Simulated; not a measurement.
# SiSb2, r2SCAN0: a self-consistent calculation at fixed positions

Program: an electronic-structure code (development build), plane waves with its own PAW datasets. The cell is a known structure type with other elements put in, at an estimated volume. It was generated, and needn't be a real material.

## Input

Lengths are in Å, energies in eV and positions fractional. Keys for the starting density, mixing and convergence are left out.

```yaml
crystal:
  lattice:
    - [4.099208, 0.0, 0.0]
    - [-2.049604, 3.55002, 0.0]
    - [0.0, 0.0, 6.426562]
  atoms:
    - { symbol: Si, position: [0.0, 0.0, 0.0] }
    - { symbol: Sb, position: [0.33333, 0.66667, 0.265] }
    - { symbol: Sb, position: [0.66667, 0.33333, 0.735] }
kpoints:
  mp_grid: { grid: [3, 3, 2], shift: [0, 0, 0] }
magnetization:
  spin_polarized: false
scf:
  occupations: { method: fermi_dirac, width: 0.0231 }
hamiltonian:
  pseudopotentials: { kind: paw }
  xc: r2scan0
basis:
  ecutwfc: 500
```

## Result

The hybrid ran on the mesh above. Its free energy and density were then corrected to a 5×5×3 mesh, by adding the change that an r2SCAN run showed between the two meshes.

- Free energy: -13634.9939 eV per cell, -4544.9980 eV per atom (its zero depends on the PAW datasets)
- Valence electrons: 34
- k-points at the start of the run: 6
- Spin: not polarised

Electrons near each atom are the smooth valence density's integral over a sphere (radii in Å: Si 1.40, Sb 1.40). The spheres may overlap, only waves up to 11 Å⁻¹ are summed, and the values aren't ionic charges.

| Atom | Electrons |
|---|---|
| Si 1 | 2.97 |
| Sb 2 | 12.84 |
| Sb 3 | 12.84 |

Long-wave Fourier components of the smooth valence density, as its integral over the cell times exp(-iG·r), in electrons:

| h k l | d, Å | Re | Im |
|---|---|---|---|
| 0 0 1 | 6.427 | 0.55 | 0.00 |
| 0 1 0 | 3.550 | -8.44 | 0.00 |
| 1 0 0 | 3.550 | -8.44 | 0.00 |
| 1 -1 0 | 3.550 | -8.44 | 0.00 |
| 0 0 2 | 3.213 | -17.0 | 0.00 |
| 0 1 1 | 3.107 | 17.5 | 0.00 |
| 0 1 -1 | 3.107 | -13.7 | 0.00 |
| 1 0 1 | 3.107 | -13.7 | 0.00 |
| 1 0 -1 | 3.107 | 17.5 | 0.00 |
| 1 -1 1 | 3.107 | 17.5 | 0.00 |
| 1 -1 -1 | 3.107 | -13.7 | 0.00 |
| 0 1 2 | 2.382 | 4.97 | 0.00 |
| 0 1 -2 | 2.382 | 9.59 | 0.00 |
| 1 0 2 | 2.382 | 9.59 | 0.00 |

This state isn't known to be the ground state.
